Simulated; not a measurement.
# Cs2, HSE06 with spin-orbit coupling: a self-consistent calculation at fixed positions

Program: an electronic-structure code (development build), plane waves with its own PAW datasets. The cell is a known structure type with other elements put in, at an estimated volume. It was generated, and needn't be a real material.

## Input

Lengths are in Å, energies in eV and positions fractional. Keys for the starting density, mixing and convergence are left out.

```yaml
crystal:
  lattice:
    - [3.736408, 0.0, 0.0]
    - [1.868198, 3.235828, 0.0]
    - [0.0, 0.0, 7.046239]
  atoms:
    - { symbol: Cs, position: [0.66666, 0.66667, 0.25] }
    - { symbol: Cs, position: [0.33333, 0.33333, 0.75] }
kpoints:
  mp_grid: { grid: [3, 3, 2], shift: [0, 0, 0] }
magnetization:
  noncollinear: true
  spin_orbit: true
scf:
  occupations: { method: cold, width: 0.0646 }
hamiltonian:
  pseudopotentials: { kind: paw_fr }
  xc: hse06
basis:
  ecutwfc: 420
```

## Result

The hybrid ran on the mesh above. Its free energy and density were then corrected to a 6×6×3 mesh, by adding the change that a PBE run showed between the two meshes.

- Free energy: -11345.8510 eV per cell, -5672.9255 eV per atom (its zero depends on the PAW datasets)
- Valence electrons: 18
- k-points at the start of the run: 6
- Spin: spinor wavefunctions, with every site's spin moment under 0.01 μB

Electrons near each atom are the smooth valence density's integral over a sphere (radii in Å: Cs 1.40). The spheres may overlap, only waves up to 11 Å⁻¹ are summed, and the values aren't ionic charges.

| Atom | Electrons |
|---|---|
| Cs 1 | 6.73 |
| Cs 2 | 6.73 |

Long-wave Fourier components of the smooth valence density, as its integral over the cell times exp(-iG·r), in electrons:

| h k l | d, Å | Re | Im |
|---|---|---|---|
| 0 0 2 | 3.523 | -7.57 | 0.00 |
| 0 1 0 | 3.236 | -3.30 | 0.00 |
| 1 1 0 | 3.236 | -3.30 | 0.00 |
| 1 0 0 | 3.236 | -3.30 | 0.00 |
| 0 1 1 | 2.941 | 4.90 | 0.00 |
| 0 1 -1 | 2.941 | -4.90 | 0.00 |
| 1 1 1 | 2.941 | -4.90 | 0.00 |
| 1 1 -1 | 2.941 | 4.90 | 0.00 |
| 1 0 1 | 2.941 | 4.90 | 0.00 |
| 1 0 -1 | 2.941 | -4.90 | 0.00 |
| 0 1 2 | 2.383 | 1.62 | 0.00 |
| 0 1 -2 | 2.383 | 1.62 | 0.00 |
| 1 0 2 | 2.383 | 1.62 | 0.00 |
| 1 0 -2 | 2.383 | 1.62 | 0.00 |

This state isn't known to be the ground state.
